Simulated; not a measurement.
# Lu4In4Rh4, PBE: a self-consistent calculation at fixed positions

Program: an electronic-structure code (development build), plane waves with its own PAW datasets. The cell matches entry 1534746 of the Crystallography Open Database, at 0.988 times its volume per atom.

## Input

Lengths are in Å, energies in eV and positions fractional. Keys for the starting density, mixing and convergence are left out.

```yaml
crystal:
  lattice:
    - [6.874725, 0.0, 0.0]
    - [0.0, 4.11427842, 0.0]
    - [0.0, 0.0, 8.44725735]
  atoms:
    - { symbol: Lu, position: [0.03837, 0.25, 0.82488] }
    - { symbol: Lu, position: [0.46163, 0.75, 0.32488] }
    - { symbol: Lu, position: [0.53837, 0.25, 0.67512] }
    - { symbol: Lu, position: [0.96163, 0.75, 0.17512] }
    - { symbol: In, position: [0.14215, 0.25, 0.44103] }
    - { symbol: In, position: [0.35785, 0.75, 0.94103] }
    - { symbol: In, position: [0.64215, 0.25, 0.05897] }
    - { symbol: In, position: [0.85785, 0.75, 0.55897] }
    - { symbol: Rh, position: [0.74589, 0.25, 0.36541], spin: 1.0 }
    - { symbol: Rh, position: [0.75411, 0.75, 0.86541], spin: 1.0 }
    - { symbol: Rh, position: [0.24589, 0.25, 0.13459], spin: 1.0 }
    - { symbol: Rh, position: [0.25411, 0.75, 0.63459], spin: 1.0 }
kpoints:
  mp_grid: { grid: [3, 5, 2], shift: [0.5, 0.0, 0.5] }
magnetization:
  spin_polarized: true
scf:
  occupations: { method: gaussian, width: 0.0401 }
hamiltonian:
  pseudopotentials: { kind: paw }
  xc: pbe
basis:
  ecutwfc: 420
```

## Result

- Free energy: -106941.0462 eV per cell, -8911.7538 eV per atom (its zero depends on the PAW datasets)
- Energy extrapolated to zero smearing: -106941.0461 eV per cell
- Valence electrons: 220
- k-points at the start of the run: 6
- Spin: collinear, with every site's spin moment under 0.01 μB

Electrons near each atom are the smooth valence density's integral over a sphere (radii in Å: Lu 1.40, In 1.40, Rh 1.40). The spheres may overlap, only waves up to 11 Å⁻¹ are summed, and the values aren't ionic charges.

| Atom | Electrons |
|---|---|
| Lu 1 | 22.90 |
| Lu 2 | 22.90 |
| Lu 3 | 22.90 |
| Lu 4 | 22.90 |
| In 5 | 11.71 |
| In 6 | 11.71 |
| In 7 | 11.71 |
| In 8 | 11.71 |
| Rh 9 | 16.39 |
| Rh 10 | 16.39 |
| Rh 11 | 16.39 |
| Rh 12 | 16.39 |

Long-wave Fourier components of the smooth valence density, as its integral over the cell times exp(-iG·r), in electrons:

| h k l | d, Å | Re | Im |
|---|---|---|---|
| 1 0 1 | 5.332 | 14.3 | 0.00 |
| 1 0 -1 | 5.332 | 14.3 | 0.00 |
| 0 0 2 | 4.224 | -25.6 | 0.00 |
| 0 1 1 | 3.699 | 17.8 | 0.00 |
| 0 1 -1 | 3.699 | -17.8 | 0.00 |
| 1 0 2 | 3.599 | -15.9 | 0.00 |
| 1 0 -2 | 3.599 | 15.9 | 0.00 |
| 2 0 0 | 3.437 | 10.4 | 0.00 |
| 1 1 1 | 3.257 | -14.6 | 0.00 |
| 1 1 -1 | 3.257 | -14.6 | 0.00 |
| 1 -1 1 | 3.257 | 14.6 | 0.00 |
| 1 -1 -1 | 3.257 | 14.6 | 0.00 |
| 2 0 1 | 3.184 | 16.2 | 0.00 |
| 2 0 -1 | 3.184 | -16.2 | 0.00 |

This state isn't known to be the ground state.
